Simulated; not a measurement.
# Pt2As2, a composed functional: a self-consistent calculation at fixed positions

Program: an electronic-structure code (development build), plane waves with its own PAW datasets. The cell is a known structure type with other elements put in, then strained and with its atoms displaced. It was generated, and needn't be a real material.

## Input

Lengths are in Å, energies in eV and positions fractional. Keys for the starting density, mixing and convergence are left out.

```yaml
crystal:
  lattice:
    - [1.839687, 3.310908, -0.020886]
    - [-2.08432, 3.452147, -0.081479]
    - [0.080492, -0.078509, 5.38506]
  atoms:
    - { symbol: Pt, position: [0.98951, 0.025957, 0.998366] }
    - { symbol: Pt, position: [0.983453, 0.033877, 0.500098] }
    - { symbol: As, position: [0.390566, 0.312536, 0.268673] }
    - { symbol: As, position: [0.682986, 0.656863, 0.74834] }
kpoints:
  mp_grid: { grid: [6, 5, 4], shift: [0.5, 0.0, 0.5] }
magnetization:
  spin_polarized: false
scf:
  occupations: { method: cold, width: 0.0173 }
  lower_state_search: "off"
hamiltonian:
  pseudopotentials: { kind: paw }
  xc: { exchange: b88, correlation: pbe }
basis:
  ecutwfc: 420
```

## Result

- Free energy: -34860.9257 eV per cell, -8715.2314 eV per atom (its zero depends on the PAW datasets)
- Energy extrapolated to zero smearing: -34860.9257 eV per cell
- Valence electrons: 66
- k-points at the start of the run: 60
- Spin: not polarised

Electrons near each atom are the smooth valence density's integral over a sphere (radii in Å: Pt 1.40, As 1.40). The spheres may overlap, only waves up to 11 Å⁻¹ are summed, and the values aren't ionic charges.

| Atom | Electrons |
|---|---|
| Pt 1 | 17.14 |
| Pt 2 | 17.25 |
| As 3 | 14.28 |
| As 4 | 14.13 |

Long-wave Fourier components of the smooth valence density, as its integral over the cell times exp(-iG·r), in electrons:

| h k l | d, Å | Re | Im |
|---|---|---|---|
| 0 0 1 | 5.381 | -1.63 | 0.25 |
| 0 1 0 | 3.497 | 13.9 | -5.60 |
| 1 1 0 | 3.374 | 14.9 | -1.24 |
| 1 0 0 | 3.286 | 10.9 | 4.96 |
| 0 1 -1 | 2.987 | 18.0 | 3.12 |
| 1 1 -1 | 2.895 | -17.1 | 1.42 |
| 0 1 1 | 2.880 | -16.4 | -0.06 |
| 1 1 1 | 2.823 | 17.6 | -3.13 |
| 1 0 1 | 2.818 | -13.8 | 3.75 |
| 1 0 -1 | 2.792 | 15.6 | -3.28 |
| 0 0 2 | 2.691 | 1.27 | 2.16 |
| 0 1 -2 | 2.175 | 19.7 | -1.83 |
| 1 1 -2 | 2.133 | 22.2 | -1.82 |
| 1 0 2 | 2.093 | 23.6 | -2.12 |

This state isn't known to be the ground state.
